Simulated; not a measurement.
# CdCN2Mg, a composed functional: a self-consistent calculation at fixed positions

Program: an electronic-structure code (development build), plane waves with its own PAW datasets. The cell is a crystal's, with a point defect. It was generated, and needn't be a real material.

## Input

Lengths are in Å, energies in eV and positions fractional. Keys for the starting density, mixing and convergence are left out.

```yaml
crystal:
  lattice:
    - [3.88837, -0.116579, -0.061942]
    - [-2.045146, 3.353265, 0.049227]
    - [-0.017789, -2.167687, 5.25483]
  atoms:
    - { symbol: Cd, position: [0.049427, 0.030849, 0.006006] }
    - { symbol: C, position: [0.504559, 0.998742, 0.48173] }
    - { symbol: "N", position: [0.453847, 0.834793, 0.274813] }
    - { symbol: "N", position: [0.55582, 0.102941, 0.740567] }
    - { symbol: Mg, position: [0.135945, 0.329142, 0.609103] }
kpoints:
  mp_grid: { grid: [6, 6, 4], shift: [0.5, 0.0, 0.0] }
magnetization:
  spin_polarized: false
scf:
  occupations: { method: fermi_dirac }
  lower_state_search: "off"
hamiltonian:
  pseudopotentials: { kind: paw }
  xc:
    exchange: { pbe: { weight: 1.0, kappa: 0.719, mu: 0.1834 } }
    correlation: pbe
basis:
  ecutwfc: 420
```

## Result

- Free energy: -11150.5305 eV per cell, -2230.1061 eV per atom (its zero depends on the PAW datasets)
- Energy extrapolated to zero smearing: -11150.5124 eV per cell
- Valence electrons: 44
- k-points at the start of the run: 72
- Spin: not polarised

Electrons near each atom are the smooth valence density's integral over a sphere (radii in Å: Cd 1.40, C 1.06, N 1.02, Mg 1.40). The spheres may overlap, only waves up to 11 Å⁻¹ are summed, and the values aren't ionic charges.

| Atom | Electrons |
|---|---|
| Cd 1 | 18.73 |
| C 2 | 5.51 |
| N 3 | 5.50 |
| N 4 | 5.06 |
| Mg 5 | 9.23 |

Long-wave Fourier components of the smooth valence density, as its integral over the cell times exp(-iG·r), in electrons:

| h k l | d, Å | Re | Im |
|---|---|---|---|
| 0 0 1 | 5.265 | 6.53 | 4.48 |
| 1 -1 0 | 3.380 | 8.24 | 6.79 |
| 0 1 -1 | 3.215 | 4.50 | 3.84 |
| 1 0 0 | 3.178 | 8.95 | -9.38 |
| 1 -1 1 | 3.113 | 13.7 | -6.65 |
| 0 1 0 | 3.048 | 16.8 | -7.99 |
| 1 0 -1 | 3.035 | 11.2 | -2.79 |
| 1 -1 -1 | 2.635 | 13.9 | -7.15 |
| 0 0 2 | 2.632 | 9.41 | -6.42 |
| 0 1 -2 | 2.516 | 15.7 | -6.82 |
| 1 0 1 | 2.487 | 11.4 | 2.80 |
| 1 0 -2 | 2.293 | 18.8 | 1.32 |
| 0 1 1 | 2.290 | 18.1 | 0.17 |
| 1 -1 2 | 2.288 | 18.8 | -4.55 |

This state isn't known to be the ground state.
